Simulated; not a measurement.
# LiRhF6, PBE: a self-consistent calculation at fixed positions

Program: an electronic-structure code (development build), plane waves with its own PAW datasets. The cell matches entry 1531406 of the Crystallography Open Database, at 1.039 times its volume per atom.

## Input

Lengths are in Å, energies in eV and positions fractional. Keys for the starting density, mixing and convergence are left out.

```yaml
crystal:
  lattice:
    - [2.542377, 4.403522, 0.0]
    - [-2.542377, 4.403522, 0.0]
    - [0.0, -2.935681, 4.577734]
  atoms:
    - { symbol: Li, position: [0.5, 0.5, 0.5] }
    - { symbol: Rh, position: [0.0, 0.0, 0.0] }
    - { symbol: F, position: [0.2352, 0.8902, 0.7615] }
    - { symbol: F, position: [0.6361, 0.2352, 0.7615] }
    - { symbol: F, position: [0.8902, 0.6361, 0.7615] }
    - { symbol: F, position: [0.7648, 0.1098, 0.2385] }
    - { symbol: F, position: [0.3639, 0.7648, 0.2385] }
    - { symbol: F, position: [0.1098, 0.3639, 0.2385] }
kpoints:
  mp_grid: { grid: [4, 4, 4], shift: [0.0, 0.0, 0.5] }
magnetization:
  spin_polarized: false
scf:
  occupations: { method: fermi_dirac }
  lower_state_search: "off"
hamiltonian:
  pseudopotentials: { kind: paw }
  xc: pbe
basis:
  ecutwfc: 420
```

## Result

- Free energy: -11455.7418 eV per cell, -1431.9677 eV per atom (its zero depends on the PAW datasets)
- Energy extrapolated to zero smearing: -11455.5810 eV per cell
- Valence electrons: 62
- k-points at the start of the run: 12
- Spin: not polarised

Electrons near each atom are the smooth valence density's integral over a sphere (radii in Å: Li 1.40, Rh 1.40, F 0.96). The spheres may overlap, only waves up to 11 Å⁻¹ are summed, and the values aren't ionic charges.

| Atom | Electrons |
|---|---|
| Li 1 | 3.11 |
| Rh 2 | 17.26 |
| F 3 | 6.67 |
| F 4 | 6.67 |
| F 5 | 6.67 |
| F 6 | 6.67 |
| F 7 | 6.67 |
| F 8 | 6.67 |

Long-wave Fourier components of the smooth valence density, as its integral over the cell times exp(-iG·r), in electrons:

| h k l | d, Å | Re | Im |
|---|---|---|---|
| 0 0 1 | 4.578 | 13.8 | 0.00 |
| 0 1 0 | 4.193 | 13.2 | 0.00 |
| 1 1 -1 | 4.193 | 13.2 | 0.00 |
| 1 0 0 | 4.193 | 13.2 | 0.00 |
| 0 1 -1 | 3.707 | 18.7 | 0.00 |
| 1 0 -1 | 3.707 | 18.7 | 0.00 |
| 1 1 0 | 3.707 | 18.7 | 0.00 |
| 1 1 -2 | 2.708 | 7.30 | 0.00 |
| 0 1 1 | 2.708 | 7.30 | 0.00 |
| 1 0 1 | 2.708 | 7.30 | 0.00 |
| 1 2 -1 | 2.542 | -3.07 | 0.00 |
| 1 -1 0 | 2.542 | -3.07 | 0.00 |
| 2 1 -1 | 2.542 | -3.07 | 0.00 |
| 0 1 -2 | 2.330 | 5.13 | 0.00 |

This state isn't known to be the ground state.
